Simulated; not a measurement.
# Ba4Zn4As6, r2SCAN: a self-consistent calculation at fixed positions

Program: an electronic-structure code (development build), plane waves with its own PAW datasets. The cell is a crystal's, with a point defect. It was generated, and needn't be a real material.

## Input

Lengths are in Å, energies in eV and positions fractional. Keys for the starting density, mixing and convergence are left out.

```yaml
crystal:
  lattice:
    - [-0.027619, 4.53813, -0.022872]
    - [8.273597, -2.321263, 0.026061]
    - [-0.992083, 2.326498, -9.841582]
  atoms:
    - { symbol: Ba, position: [0.267315, 0.861242, 0.347763] }
    - { symbol: Ba, position: [0.654355, 0.121361, 0.659929] }
    - { symbol: Ba, position: [0.381156, 0.725482, 0.95935] }
    - { symbol: Ba, position: [0.602364, 0.267715, 0.057218] }
    - { symbol: Zn, position: [0.048754, 0.75671, 0.657089] }
    - { symbol: Zn, position: [0.944375, 0.219077, 0.307948] }
    - { symbol: As, position: [0.381153, 0.485086, 0.66262] }
    - { symbol: Zn, position: [0.635733, 0.526028, 0.35144] }
    - { symbol: As, position: [0.056512, 0.039354, 0.911004] }
    - { symbol: As, position: [0.878504, 0.969345, 0.118172] }
    - { symbol: Zn, position: [0.226216, 0.51575, 0.172073] }
    - { symbol: As, position: [0.901237, 0.517302, 0.787951] }
    - { symbol: As, position: [0.381348, 0.227553, 0.458727] }
    - { symbol: As, position: [0.604162, 0.762615, 0.552977] }
kpoints:
  mp_grid: { grid: [4, 3, 2], shift: [0.0, 0.0, 0.5] }
magnetization:
  spin_polarized: false
scf:
  occupations: { method: fermi_dirac }
  lower_state_search: "off"
hamiltonian:
  pseudopotentials: { kind: paw }
  xc: r2scan
basis:
  ecutwfc: 500
```

## Result

- Free energy: -66354.6691 eV per cell, -4739.6192 eV per atom (its zero depends on the PAW datasets)
- Energy extrapolated to zero smearing: -66354.5760 eV per cell
- Valence electrons: 178
- k-points at the start of the run: 12
- Spin: not polarised

Electrons near each atom are the smooth valence density's integral over a sphere (radii in Å: Ba 1.40, Zn 1.40, As 1.40). The spheres may overlap, only waves up to 11 Å⁻¹ are summed, and the values aren't ionic charges.

| Atom | Electrons |
|---|---|
| Ba 1 | 7.45 |
| Ba 2 | 7.42 |
| Ba 3 | 7.43 |
| Ba 4 | 7.41 |
| Zn 5 | 11.29 |
| Zn 6 | 11.10 |
| As 7 | 14.04 |
| Zn 8 | 11.04 |
| As 9 | 14.31 |
| As 10 | 14.34 |
| Zn 11 | 11.18 |
| As 12 | 14.28 |
| As 13 | 14.07 |
| As 14 | 14.24 |

Long-wave Fourier components of the smooth valence density, as its integral over the cell times exp(-iG·r), in electrons:

| h k l | d, Å | Re | Im |
|---|---|---|---|
| 0 0 1 | 9.828 | -13.6 | 3.84 |
| 0 1 0 | 8.217 | -7.89 | 3.27 |
| 0 1 -1 | 6.642 | 31.5 | 6.69 |
| 0 1 1 | 6.013 | -2.12 | -12.0 |
| 0 0 2 | 4.914 | -4.40 | -10.3 |
| 0 1 -2 | 4.418 | 9.84 | -3.18 |
| 1 -1 1 | 4.315 | 8.92 | 3.14 |
| 1 0 0 | 4.273 | 4.00 | -1.10 |
| 1 -1 0 | 4.248 | 21.4 | 6.04 |
| 1 0 1 | 4.243 | 31.0 | 3.93 |
| 0 2 0 | 4.109 | 10.8 | -11.4 |
| 0 1 2 | 4.042 | 44.8 | 3.97 |
| 0 2 -1 | 3.934 | 27.9 | -4.96 |
| 1 -1 2 | 3.709 | 45.1 | -3.84 |

This state isn't known to be the ground state.
